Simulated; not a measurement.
# CdCl2, r2SCAN: a self-consistent calculation at fixed positions

Program: an electronic-structure code (development build), plane waves with its own PAW datasets. The cell matches entry 9009125 of the Crystallography Open Database, at 1.022 times its volume per atom.

## Input

Lengths are in Å, energies in eV and positions fractional. Keys for the starting density, mixing and convergence are left out.

```yaml
crystal:
  lattice:
    - [3.878391, 0.0, 0.0]
    - [-1.939196, 3.358787, 0.0]
    - [-1.939196, 1.119596, 5.862919]
  atoms:
    - { symbol: Cd, position: [0.0, 0.0, 0.0] }
    - { symbol: Cl, position: [0.25, 0.75, 0.75] }
    - { symbol: Cl, position: [0.75, 0.25, 0.25] }
kpoints:
  mp_grid: { grid: [6, 6, 3], shift: [0.5, 0.5, 0.0] }
magnetization:
  spin_polarized: false
scf:
  occupations: { method: fermi_dirac, width: 0.0453 }
  lower_state_search: "off"
hamiltonian:
  pseudopotentials: { kind: paw }
  xc: r2scan
basis:
  ecutwfc: 500
```

## Result

- Free energy: -10439.3285 eV per cell, -3479.7762 eV per atom (its zero depends on the PAW datasets)
- Energy extrapolated to zero smearing: -10439.3285 eV per cell
- Valence electrons: 34
- k-points at the start of the run: 33
- Spin: not polarised

Electrons near each atom are the smooth valence density's integral over a sphere (radii in Å: Cd 1.40, Cl 1.28). The spheres may overlap, only waves up to 11 Å⁻¹ are summed, and the values aren't ionic charges.

| Atom | Electrons |
|---|---|
| Cd 1 | 18.52 |
| Cl 2 | 6.21 |
| Cl 3 | 6.21 |

Long-wave Fourier components of the smooth valence density, as its integral over the cell times exp(-iG·r), in electrons:

| h k l | d, Å | Re | Im |
|---|---|---|---|
| 0 0 1 | 5.863 | 17.6 | 0.00 |
| 1 0 0 | 3.299 | 14.2 | 0.00 |
| 1 -1 -1 | 3.299 | 14.2 | 0.00 |
| 0 1 0 | 3.299 | 14.2 | 0.00 |
| 0 1 1 | 3.138 | 6.34 | 0.00 |
| 1 0 -1 | 3.138 | 6.34 | 0.00 |
| 1 -1 0 | 3.138 | 6.34 | 0.00 |
| 0 0 2 | 2.932 | 6.52 | 0.00 |
| 0 1 -1 | 2.669 | 18.2 | 0.00 |
| 1 0 1 | 2.669 | 18.2 | 0.00 |
| 1 -1 -2 | 2.669 | 18.2 | 0.00 |
| 0 1 2 | 2.429 | 11.3 | 0.00 |
| 1 0 -2 | 2.429 | 11.3 | 0.00 |
| 1 -1 1 | 2.429 | 11.3 | 0.00 |

This state isn't known to be the ground state.
